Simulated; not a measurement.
# Os4Rh4, r2SCAN: a self-consistent calculation at fixed positions

Program: an electronic-structure code (development build), plane waves with its own PAW datasets. The cell is a known structure type with other elements put in, then strained and with its atoms displaced. It was generated, and needn't be a real material.

## Input

Lengths are in Å, energies in eV and positions fractional. Keys for the starting density, mixing and convergence are left out.

```yaml
crystal:
  lattice:
    - [6.903746, 0.008349, 0.058207]
    - [0.004805, 3.898729, 0.100462]
    - [0.044719, 0.134117, 5.329113]
  atoms:
    - { symbol: Os, position: [0.044608, 0.204857, 0.609296] }
    - { symbol: Os, position: [0.456999, 0.779498, 0.135546] }
    - { symbol: Os, position: [0.538777, 0.25334, 0.922826] }
    - { symbol: Os, position: [0.952737, 0.756111, 0.358557] }
    - { symbol: Rh, position: [0.214158, 0.273683, 0.168006] }
    - { symbol: Rh, position: [0.338502, 0.737287, 0.629347] }
    - { symbol: Rh, position: [0.663378, 0.234933, 0.338723] }
    - { symbol: Rh, position: [0.8249, 0.756749, 0.860266] }
kpoints:
  mp_grid: { grid: [3, 5, 4], shift: [0.5, 0.0, 0.0] }
magnetization:
  spin_polarized: false
scf:
  occupations: { method: gaussian, width: 0.0466 }
  lower_state_search: "off"
hamiltonian:
  pseudopotentials: { kind: paw }
  xc: r2scan
basis:
  ecutwfc: 500
```

## Result

- Free energy: -71243.2615 eV per cell, -8905.4077 eV per atom (its zero depends on the PAW datasets)
- Energy extrapolated to zero smearing: -71243.2578 eV per cell
- Valence electrons: 132
- k-points at the start of the run: 31
- Spin: not polarised

Electrons near each atom are the smooth valence density's integral over a sphere (radii in Å: Os 1.40, Rh 1.40). The spheres may overlap, only waves up to 11 Å⁻¹ are summed, and the values aren't ionic charges.

| Atom | Electrons |
|---|---|
| Os 1 | 14.85 |
| Os 2 | 15.33 |
| Os 3 | 15.31 |
| Os 4 | 14.82 |
| Rh 5 | 16.31 |
| Rh 6 | 16.04 |
| Rh 7 | 16.30 |
| Rh 8 | 16.09 |

Long-wave Fourier components of the smooth valence density, as its integral over the cell times exp(-iG·r), in electrons:

| h k l | d, Å | Re | Im |
|---|---|---|---|
| 1 0 0 | 6.903 | -5.93 | -1.34 |
| 0 0 1 | 5.323 | 0.60 | -8.89 |
| 1 0 1 | 4.250 | -21.3 | 8.20 |
| 1 0 -1 | 4.182 | -18.1 | -0.73 |
| 0 1 0 | 3.895 | 4.29 | 0.43 |
| 2 0 0 | 3.451 | 6.64 | 5.34 |
| 1 1 0 | 3.395 | -1.13 | 5.84 |
| 1 -1 0 | 3.390 | 3.63 | -0.50 |
| 0 1 1 | 3.223 | -13.1 | -1.08 |
| 0 1 -1 | 3.070 | 9.37 | -1.51 |
| 1 1 1 | 2.933 | -12.1 | 10.0 |
| 2 0 1 | 2.918 | -14.5 | 2.64 |
| 1 -1 -1 | 2.907 | 14.7 | -9.12 |
| 2 0 -1 | 2.874 | 11.7 | 0.26 |

This state isn't known to be the ground state.
